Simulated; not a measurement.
# Sb3Zr2Cu, a composed functional: a self-consistent calculation at fixed positions

Program: an electronic-structure code (development build), plane waves with its own PAW datasets. The cell is a known structure type with other elements put in, at an estimated volume. It was generated, and needn't be a real material.

## Input

Lengths are in Å, energies in eV and positions fractional. Keys for the starting density, mixing and convergence are left out.

```yaml
crystal:
  lattice:
    - [3.91653, 0.0, 0.0]
    - [0.0, 3.91653, 0.0]
    - [0.0, 0.0, 8.628484]
  atoms:
    - { symbol: Sb, position: [0.0, 0.5, 0.3835] }
    - { symbol: Sb, position: [0.5, 0.0, 0.6165] }
    - { symbol: Zr, position: [0.0, 0.5, 0.7315] }
    - { symbol: Zr, position: [0.5, 0.0, 0.2685] }
    - { symbol: Sb, position: [0.5, 0.5, 0.0] }
    - { symbol: Cu, position: [0.0, 0.0, 0.0] }
kpoints:
  mp_grid: { grid: [3, 3, 1], shift: [0, 0, 0] }
magnetization:
  spin_polarized: false
scf:
  occupations: { method: methfessel_paxton, width: 0.2394 }
hamiltonian:
  pseudopotentials: { kind: paw }
  xc:
    exchange: hjs_pbesol
    correlation: pbesol
    exx: { coeff: 0.209, omega: 0.213 }
basis:
  ecutwfc: 420
```

## Result

The hybrid ran on the mesh above. Its free energy and density were then corrected to a 5×5×2 mesh, by adding the change that a PBEsol run showed between the two meshes.

- Free energy: -34173.3367 eV per cell, -5695.5561 eV per atom (its zero depends on the PAW datasets)
- Valence electrons: 88
- k-points at the start of the run: 3
- Spin: not polarised

Electrons near each atom are the smooth valence density's integral over a sphere (radii in Å: Sb 1.40, Zr 1.40, Cu 1.40). The spheres may overlap, only waves up to 11 Å⁻¹ are summed, and the values aren't ionic charges.

| Atom | Electrons |
|---|---|
| Sb 1 | 13.27 |
| Sb 2 | 13.27 |
| Zr 3 | 9.99 |
| Zr 4 | 9.99 |
| Sb 5 | 13.21 |
| Cu 6 | 18.50 |

Long-wave Fourier components of the smooth valence density, as its integral over the cell times exp(-iG·r), in electrons:

| h k l | d, Å | Re | Im |
|---|---|---|---|
| 0 0 1 | 8.629 | 9.00 | 0.00 |
| 0 0 2 | 4.314 | 14.3 | 0.00 |
| 0 1 0 | 3.917 | 5.33 | 0.00 |
| 1 0 0 | 3.917 | 5.33 | 0.00 |
| 0 1 1 | 3.566 | 5.51 | -0.36 |
| 0 1 -1 | 3.566 | 5.51 | 0.36 |
| 1 0 1 | 3.566 | 5.51 | 0.36 |
| 1 0 -1 | 3.566 | 5.51 | -0.36 |
| 0 1 2 | 2.900 | 5.78 | -14.5 |
| 0 1 -2 | 2.900 | 5.78 | 14.5 |
| 1 0 2 | 2.900 | 5.78 | 14.5 |
| 1 0 -2 | 2.900 | 5.78 | -14.5 |
| 0 0 3 | 2.876 | 36.8 | 0.00 |
| 1 1 0 | 2.769 | -4.75 | 0.00 |

This state isn't known to be the ground state.
